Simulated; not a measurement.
# WRb2NaF6, r2SCAN: a self-consistent calculation at fixed positions

Program: an electronic-structure code (development build), plane waves with its own PAW datasets. The cell is a known structure type with other elements put in, then strained and with its atoms displaced. It was generated, and needn't be a real material.

## Input

Lengths are in Å, energies in eV and positions fractional. Keys for the starting density, mixing and convergence are left out.

```yaml
crystal:
  lattice:
    - [-0.078498, 4.511875, 4.51636]
    - [4.411667, -0.053037, 4.490899]
    - [4.459812, 4.534558, -0.101181]
  atoms:
    - { symbol: W, position: [0.994824, 0.003925, 0.99608] }
    - { symbol: Rb, position: [0.25423, 0.245964, 0.249338] }
    - { symbol: Rb, position: [0.762736, 0.735307, 0.751831] }
    - { symbol: Na, position: [0.480126, 0.494362, 0.527762] }
    - { symbol: F, position: [0.737856, 0.241716, 0.240618] }
    - { symbol: F, position: [0.231993, 0.798293, 0.21198] }
    - { symbol: F, position: [0.315076, 0.737214, 0.737634] }
    - { symbol: F, position: [0.76869, 0.226397, 0.756178] }
    - { symbol: F, position: [0.241908, 0.216789, 0.726971] }
    - { symbol: F, position: [0.763459, 0.742278, 0.242893] }
kpoints:
  mp_grid: { grid: [4, 4, 4], shift: [0.0, 0.5, 0.0] }
magnetization:
  spin_polarized: false
scf:
  occupations: { method: fermi_dirac }
  lower_state_search: "off"
hamiltonian:
  pseudopotentials: { kind: paw }
  xc: r2scan
basis:
  ecutwfc: 500
```

## Result

- Free energy: -23307.9391 eV per cell, -2330.7939 eV per atom (its zero depends on the PAW datasets)
- Energy extrapolated to zero smearing: -23307.7572 eV per cell
- Valence electrons: 83
- k-points at the start of the run: 32
- Spin: not polarised

Electrons near each atom are the smooth valence density's integral over a sphere (radii in Å: W 1.40, Rb 1.40, Na 1.40, F 0.96). The spheres may overlap, only waves up to 11 Å⁻¹ are summed, and the values aren't ionic charges.

| Atom | Electrons |
|---|---|
| W 1 | 12.11 |
| Rb 2 | 7.44 |
| Rb 3 | 7.44 |
| Na 4 | 8.39 |
| F 5 | 6.70 |
| F 6 | 6.72 |
| F 7 | 6.70 |
| F 8 | 6.71 |
| F 9 | 6.72 |
| F 10 | 6.69 |

Long-wave Fourier components of the smooth valence density, as its integral over the cell times exp(-iG·r), in electrons:

| h k l | d, Å | Re | Im |
|---|---|---|---|
| 0 0 1 | 5.292 | 4.25 | 1.75 |
| 1 0 0 | 5.258 | 2.64 | -0.11 |
| 0 1 0 | 5.217 | 6.28 | -0.62 |
| 1 1 1 | 5.136 | 8.63 | 0.99 |
| 1 1 0 | 4.552 | 17.8 | -2.50 |
| 1 0 1 | 4.549 | 18.4 | -0.57 |
| 0 1 1 | 4.474 | 17.7 | -0.34 |
| 0 1 -1 | 3.245 | 13.2 | 3.11 |
| 1 0 -1 | 3.237 | 12.7 | 4.35 |
| 1 -1 0 | 3.201 | 13.3 | 0.15 |
| 2 1 1 | 3.191 | 11.4 | -3.53 |
| 1 1 2 | 3.179 | 11.6 | 0.66 |
| 1 2 1 | 3.147 | 12.7 | -3.90 |
| 1 1 -1 | 2.773 | -0.40 | -2.33 |

This state isn't known to be the ground state.
